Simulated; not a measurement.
# Cr2Te6, a composed functional: a self-consistent calculation at fixed positions

Program: an electronic-structure code (development build), plane waves with its own PAW datasets. The cell is a known structure type with other elements put in, at an estimated volume. It was generated, and needn't be a real material.

## Input

Lengths are in Å, energies in eV and positions fractional. Keys for the starting density, mixing and convergence are left out.

```yaml
crystal:
  lattice:
    - [3.220172, 5.577494, 0.0]
    - [-3.220172, 5.577494, 0.0]
    - [0.0, -3.718329, 6.07224]
  atoms:
    - { symbol: Cr, position: [0.0, 0.0, 0.0] }
    - { symbol: Cr, position: [0.5, 0.5, 0.5] }
    - { symbol: Te, position: [0.908, 0.592, 0.75] }
    - { symbol: Te, position: [0.25, 0.908, 0.75] }
    - { symbol: Te, position: [0.592, 0.25, 0.75] }
    - { symbol: Te, position: [0.092, 0.408, 0.25] }
    - { symbol: Te, position: [0.75, 0.092, 0.25] }
    - { symbol: Te, position: [0.408, 0.75, 0.25] }
kpoints:
  mp_grid: { grid: [2, 2, 2], shift: [0, 0, 0] }
magnetization:
  spin_polarized: false
scf:
  occupations: { method: fermi_dirac }
hamiltonian:
  pseudopotentials: { kind: paw }
  xc:
    exchange: pbe
    correlation: pbe
    exx: { coeff: 0.153, omega: 0.129 }
basis:
  ecutwfc: 420
```

## Result

The hybrid ran on the mesh above. Its free energy and density were then corrected to a 4×4×3 mesh, by adding the change that a PBE run showed between the two meshes.

- Free energy: -48646.5921 eV per cell, -6080.8240 eV per atom (its zero depends on the PAW datasets)
- Valence electrons: 124
- k-points at the start of the run: 4
- Spin: not polarised

Electrons near each atom are the smooth valence density's integral over a sphere (radii in Å: Cr 1.40, Te 1.40). The spheres may overlap, only waves up to 11 Å⁻¹ are summed, and the values aren't ionic charges.

| Atom | Electrons |
|---|---|
| Cr 1 | 13.55 |
| Cr 2 | 13.55 |
| Te 3 | 14.02 |
| Te 4 | 14.02 |
| Te 5 | 14.02 |
| Te 6 | 14.02 |
| Te 7 | 14.02 |
| Te 8 | 14.02 |

Long-wave Fourier components of the smooth valence density, as its integral over the cell times exp(-iG·r), in electrons:

| h k l | d, Å | Re | Im |
|---|---|---|---|
| 0 1 -1 | 4.757 | 25.7 | 0.00 |
| 1 1 0 | 4.757 | 25.7 | 0.00 |
| 1 0 -1 | 4.757 | 25.7 | 0.00 |
| 0 1 1 | 3.528 | 18.7 | 0.00 |
| 1 0 1 | 3.528 | 18.7 | 0.00 |
| 1 1 -2 | 3.528 | 18.7 | 0.00 |
| 1 2 -1 | 3.220 | -10.0 | 0.00 |
| 1 -1 0 | 3.220 | -10.0 | 0.00 |
| 2 1 -1 | 3.220 | -10.0 | 0.00 |
| 0 0 2 | 3.036 | -37.8 | 0.00 |
| 1 2 0 | 2.845 | 46.1 | 0.00 |
| 1 2 -2 | 2.845 | -46.1 | 0.00 |
| 1 -1 1 | 2.845 | 46.1 | 0.00 |
| 1 -1 -1 | 2.845 | -46.1 | 0.00 |

This state isn't known to be the ground state.
